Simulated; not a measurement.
# P8Mg4Si4, r2SCAN: a self-consistent calculation at fixed positions

Program: an electronic-structure code (development build), plane waves with its own PAW datasets. The cell is a slab in vacuum. It was generated, and needn't be a real material.

## Input

Lengths are in Å, energies in eV and positions fractional. Keys for the starting density, mixing and convergence are left out.

```yaml
crystal:
  lattice:
    - [6.542502, 0.0, 0.0]
    - [2.531504, 5.180237, 0.0]
    - [0.0, 0.0, 25.14154902]
  atoms:
    - { symbol: P, position: [0.775424, 0.354189, 0.31857199] }
    - { symbol: P, position: [0.312575, 0.096909, 0.50030312] }
    - { symbol: P, position: [0.639368, 0.437058, 0.46636579] }
    - { symbol: P, position: [0.12518, 0.15013, 0.66058471] }
    - { symbol: P, position: [0.982035, 0.714808, 0.40525147] }
    - { symbol: P, position: [0.52538, 0.484168, 0.59590191] }
    - { symbol: P, position: [0.411405, 0.099551, 0.36529417] }
    - { symbol: P, position: [0.852882, 0.863302, 0.5547291] }
    - { symbol: Mg, position: [0.071553, 0.458147, 0.33653565] }
    - { symbol: Mg, position: [0.579868, 0.22191, 0.53464739] }
    - { symbol: Mg, position: [0.734334, 0.161121, 0.38532208] }
    - { symbol: Mg, position: [0.238479, 0.859561, 0.57810496] }
    - { symbol: Si, position: [0.369094, 0.826231, 0.42773919] }
    - { symbol: Si, position: [0.869681, 0.569061, 0.62458389] }
    - { symbol: Si, position: [0.960086, 0.55781, 0.48269487] }
    - { symbol: Si, position: [0.476791, 0.287169, 0.68142801] }
kpoints:
  mp_grid: { grid: [3, 4, 1], shift: [0.5, 0.5, 0.0] }
magnetization:
  spin_polarized: false
scf:
  occupations: { method: fermi_dirac }
hamiltonian:
  pseudopotentials: { kind: paw }
  xc: r2scan
basis:
  ecutwfc: 500
```

## Result

- Free energy: -16325.9461 eV per cell, -1020.3716 eV per atom (its zero depends on the PAW datasets)
- Energy extrapolated to zero smearing: -16325.7952 eV per cell
- Valence electrons: 96
- k-points at the start of the run: 6
- Spin: not polarised

Electrons near each atom are the smooth valence density's integral over a sphere (radii in Å: P 1.39, Mg 1.40, Si 1.40). The spheres may overlap, only waves up to 11 Å⁻¹ are summed, and the values aren't ionic charges.

| Atom | Electrons |
|---|---|
| P 1 | 4.38 |
| P 2 | 4.53 |
| P 3 | 4.59 |
| P 4 | 4.19 |
| P 5 | 4.68 |
| P 6 | 4.72 |
| P 7 | 4.42 |
| P 8 | 4.66 |
| Mg 9 | 9.36 |
| Mg 10 | 10.02 |
| Mg 11 | 9.62 |
| Mg 12 | 9.24 |
| Si 13 | 3.19 |
| Si 14 | 2.93 |
| Si 15 | 3.25 |
| Si 16 | 2.65 |

Long-wave Fourier components of the smooth valence density, as its integral over the cell times exp(-iG·r), in electrons:

| h k l | d, Å | Re | Im |
|---|---|---|---|
| 0 0 1 | 25.142 | -73.4 | -7.39 |
| 0 0 2 | 12.571 | 24.8 | 6.22 |
| 0 0 3 | 8.380 | 11.8 | 4.14 |
| 0 0 4 | 6.285 | -18.3 | -16.0 |
| 1 0 0 | 5.878 | -1.76 | 3.52 |
| 1 0 1 | 5.724 | 12.3 | -9.89 |
| 1 0 -1 | 5.724 | -3.18 | 3.80 |
| 1 0 2 | 5.325 | -20.2 | 9.61 |
| 1 0 -2 | 5.325 | -0.02 | -5.36 |
| 0 1 0 | 5.180 | -0.24 | -15.3 |
| 1 1 0 | 5.173 | 4.62 | 6.33 |
| 0 1 1 | 5.074 | -9.04 | 15.0 |
| 0 1 -1 | 5.074 | 3.46 | 2.87 |
| 1 1 1 | 5.067 | -2.18 | 0.40 |

This state isn't known to be the ground state.
